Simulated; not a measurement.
# Ti4Au4Nb5, r2SCAN: a self-consistent calculation at fixed positions

Program: an electronic-structure code (development build), plane waves with its own PAW datasets. The cell is a known structure type with other elements put in, at an estimated volume. It was generated, and needn't be a real material.

## Input

Lengths are in Å, energies in eV and positions fractional. Keys for the starting density, mixing and convergence are left out.

```yaml
crystal:
  lattice:
    - [0.0, 0.0, 3.768935]
    - [5.333915, -5.333915, 1.884467]
    - [5.333915, 5.333915, -1.884467]
  atoms:
    - { symbol: Ti, position: [0.2481, 0.1923, 0.6885] }
    - { symbol: Ti, position: [0.4404, 0.3115, 0.1923] }
    - { symbol: Ti, position: [0.7519, 0.8077, 0.3115] }
    - { symbol: Ti, position: [0.5596, 0.6885, 0.8077] }
    - { symbol: Au, position: [0.39695, 0.68469, 0.47859] }
    - { symbol: Au, position: [0.08164, 0.52141, 0.68469] }
    - { symbol: Au, position: [0.60305, 0.31531, 0.52141] }
    - { symbol: Au, position: [0.91836, 0.47859, 0.31531] }
    - { symbol: Nb, position: [0.12863, 0.06713, 0.32439] }
    - { symbol: Nb, position: [0.19576, 0.67561, 0.06713] }
    - { symbol: Nb, position: [0.87137, 0.93287, 0.67561] }
    - { symbol: Nb, position: [0.80424, 0.32439, 0.93287] }
    - { symbol: Nb, position: [0.5, 0.0, 0.0] }
kpoints:
  mp_grid: { grid: [5, 3, 3], shift: [0.0, 0.0, 0.0] }
magnetization:
  spin_polarized: false
scf:
  occupations: { method: fermi_dirac }
  lower_state_search: "off"
hamiltonian:
  pseudopotentials: { kind: paw }
  xc: r2scan
basis:
  ecutwfc: 500
```

## Result

- Free energy: -85486.3907 eV per cell, -6575.8762 eV per atom (its zero depends on the PAW datasets)
- Energy extrapolated to zero smearing: -85486.1825 eV per cell
- Valence electrons: 189
- k-points at the start of the run: 23
- Spin: not polarised

Electrons near each atom are the smooth valence density's integral over a sphere (radii in Å: Ti 1.40, Au 1.40, Nb 1.40). The spheres may overlap, only waves up to 11 Å⁻¹ are summed, and the values aren't ionic charges.

| Atom | Electrons |
|---|---|
| Ti 1 | 11.48 |
| Ti 2 | 11.48 |
| Ti 3 | 11.48 |
| Ti 4 | 11.48 |
| Au 5 | 18.38 |
| Au 6 | 18.38 |
| Au 7 | 18.38 |
| Au 8 | 18.38 |
| Nb 9 | 11.31 |
| Nb 10 | 11.31 |
| Nb 11 | 11.31 |
| Nb 12 | 11.31 |
| Nb 13 | 11.31 |

Long-wave Fourier components of the smooth valence density, as its integral over the cell times exp(-iG·r), in electrons:

| h k l | d, Å | Re | Im |
|---|---|---|---|
| 0 0 1 | 7.543 | -26.7 | 0.00 |
| 0 1 0 | 7.543 | -26.7 | 0.00 |
| 0 1 -1 | 5.334 | 13.4 | 0.00 |
| 0 1 1 | 5.334 | 13.4 | 0.00 |
| 0 0 2 | 3.772 | -7.79 | 0.00 |
| 0 2 0 | 3.772 | -7.79 | 0.00 |
| 1 1 -1 | 3.554 | -4.89 | 0.00 |
| 1 0 0 | 3.554 | -4.89 | 0.00 |
| 1 0 -1 | 3.554 | -4.89 | 0.00 |
| 1 1 0 | 3.554 | -4.89 | 0.00 |
| 0 1 -2 | 3.373 | 11.4 | 0.00 |
| 0 2 -1 | 3.373 | -6.14 | 0.00 |
| 0 1 2 | 3.373 | -6.14 | 0.00 |
| 0 2 1 | 3.373 | 11.4 | 0.00 |

This state isn't known to be the ground state.
